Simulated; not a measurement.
# Si2Os2Nd, PBE: a self-consistent calculation at fixed positions

Program: an electronic-structure code (development build), plane waves with its own PAW datasets. The cell is disordered. It was generated, and needn't be a real material.

## Input

Lengths are in Å, energies in eV and positions fractional. Keys for the starting density, mixing and convergence are left out.

```yaml
crystal:
  lattice:
    - [4.837966, -0.614954, 0.366306]
    - [0.379553, 4.516223, -0.177418]
    - [0.230384, 0.409404, 4.197743]
  atoms:
    - { symbol: Si, position: [0.979604, 0.706873, 0.735049] }
    - { symbol: Si, position: [0.204241, 0.0371, 0.989545] }
    - { symbol: Os, position: [0.653946, 0.247214, 0.737265] }
    - { symbol: Os, position: [0.181177, 0.294378, 0.473795] }
    - { symbol: Nd, position: [0.618033, 0.772205, 0.280922] }
kpoints:
  mp_grid: { grid: [4, 4, 4], shift: [0.0, 0.5, 0.5] }
magnetization:
  spin_polarized: false
scf:
  occupations: { method: fermi_dirac }
  lower_state_search: "off"
hamiltonian:
  pseudopotentials: { kind: paw }
  xc: pbe
basis:
  ecutwfc: 420
```

## Result

- Free energy: -31369.6374 eV per cell, -6273.9275 eV per atom (its zero depends on the PAW datasets)
- Energy extrapolated to zero smearing: -31369.3902 eV per cell
- Valence electrons: 54
- k-points at the start of the run: 32
- Spin: not polarised

Electrons near each atom are the smooth valence density's integral over a sphere (radii in Å: Si 1.40, Os 1.40, Nd 1.40). The spheres may overlap, only waves up to 11 Å⁻¹ are summed, and the values aren't ionic charges.

| Atom | Electrons |
|---|---|
| Si 1 | 3.72 |
| Si 2 | 3.91 |
| Os 3 | 14.82 |
| Os 4 | 14.98 |
| Nd 5 | 11.72 |

Long-wave Fourier components of the smooth valence density, as its integral over the cell times exp(-iG·r), in electrons:

| h k l | d, Å | Re | Im |
|---|---|---|---|
| 1 0 0 | 4.851 | -6.23 | 3.70 |
| 0 1 0 | 4.521 | -0.19 | -12.9 |
| 0 0 1 | 4.186 | -12.5 | 3.09 |
| 1 -1 0 | 3.398 | 4.04 | 4.50 |
| 1 0 1 | 3.374 | -7.29 | 6.45 |
| 1 1 0 | 3.223 | -7.67 | -0.42 |
| 0 1 1 | 3.181 | 17.3 | 7.55 |
| 1 0 -1 | 2.997 | 2.29 | 5.62 |
| 0 1 -1 | 2.972 | -9.41 | 8.29 |
| 1 1 1 | 2.728 | -0.86 | 12.6 |
| 1 -1 1 | 2.681 | 4.80 | -17.0 |
| 1 -1 -1 | 2.597 | -15.4 | 4.28 |
| 2 0 0 | 2.425 | -6.58 | -16.7 |
| 1 1 -1 | 2.409 | 14.4 | -9.13 |

This state isn't known to be the ground state.
